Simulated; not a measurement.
# Pt2Si2Tm, a composed functional +U: a self-consistent calculation at fixed positions

Program: an electronic-structure code (development build), plane waves with its own PAW datasets. The cell is a slab in vacuum. It was generated, and needn't be a real material.

## Input

Lengths are in Å, energies in eV and positions fractional. Keys for the starting density, mixing and convergence are left out.

```yaml
crystal:
  lattice:
    - [5.600409, 0.0, 0.0]
    - [1.440574, -3.743018, 0.0]
    - [0.0, 0.0, 19.75567561]
  atoms:
    - { symbol: Pt, position: [0.566565, 0.17504, 0.45782267] }
    - { symbol: Pt, position: [0.696339, 0.641202, 0.54623373] }
    - { symbol: Si, position: [0.538922, 0.174787, 0.5697439] }
    - { symbol: Si, position: [0.804367, 0.579348, 0.4302561] }
    - { symbol: Tm, position: [0.152519, 0.863644, 0.49728825] }
kpoints:
  mp_grid: { grid: [4, 5, 1], shift: [0.0, 0.0, 0.0] }
magnetization:
  spin_polarized: true
scf:
  occupations: { method: fermi_dirac, width: 0.0853 }
hamiltonian:
  pseudopotentials: { kind: paw }
  xc: { exchange: slater, correlation: vwn5 }
  hubbard:
    projectors: all-electron-ortho-atomic
    sites: [{ species: Tm, l: f, u_eff: 7.37 }]
efield:
  axis: 3
  dipole_correction: true
  amplitude: 0.182
basis:
  ecutwfc: 420
```

## Result

- Free energy: -38391.1601 eV per cell, -7678.2320 eV per atom (its zero depends on the PAW datasets)
- Energy extrapolated to zero smearing: -38391.1089 eV per cell
- Valence electrons: 67
- k-points at the start of the run: 11
- Spin: collinear
- Total spin moment of the cell: about 1.1 μB

Electrons near each atom are the smooth valence density's integral over a sphere (radii in Å: Pt 1.40, Si 1.40, Tm 1.40). The spheres may overlap, only waves up to 11 Å⁻¹ are summed, and the values aren't ionic charges. The spin moments are the program's own, from other spheres that don't overlap.

| Atom | Electrons | Spin moment, μB |
|---|---|---|
| Pt 1 | 17.32 | 0.00 |
| Pt 2 | 17.47 | 0.00 |
| Si 3 | 4.33 | 0.00 |
| Si 4 | 3.52 | 0.00 |
| Tm 5 | 20.96 | 1.02 |

Eigenvalues of the Hubbard occupation matrices (spin up; spin down):

- Tm 5 4f: 0.99 0.99 1.00 1.00 1.00 1.00 1.00; 0.00 0.99 0.99 0.99 0.99 1.00 1.00

Long-wave Fourier components of the smooth valence density, as its integral over the cell times exp(-iG·r), in electrons:

| h k l | d, Å | Re | Im |
|---|---|---|---|
| 0 0 1 | 19.756 | -63.9 | 0.02 |
| 0 0 2 | 9.878 | 55.5 | 0.05 |
| 0 0 3 | 6.585 | -43.9 | -0.26 |
| 1 0 0 | 5.227 | -9.08 | 7.28 |
| 1 0 1 | 5.053 | 6.09 | -5.43 |
| 1 0 -1 | 5.053 | 10.1 | -6.60 |
| 0 0 4 | 4.939 | 31.7 | 0.67 |
| 1 0 2 | 4.620 | -1.50 | 1.19 |
| 1 0 -2 | 4.620 | -9.14 | 3.90 |
| 1 0 3 | 4.094 | -3.89 | 4.59 |
| 1 0 -3 | 4.094 | 6.72 | -0.10 |
| 0 0 5 | 3.951 | -20.8 | -1.23 |
| 1 1 0 | 3.746 | 8.41 | 0.65 |
| 0 1 0 | 3.743 | 8.55 | 11.2 |

This state isn't known to be the ground state. An open f shell has many self-consistent states, and a run often ends in a higher one.
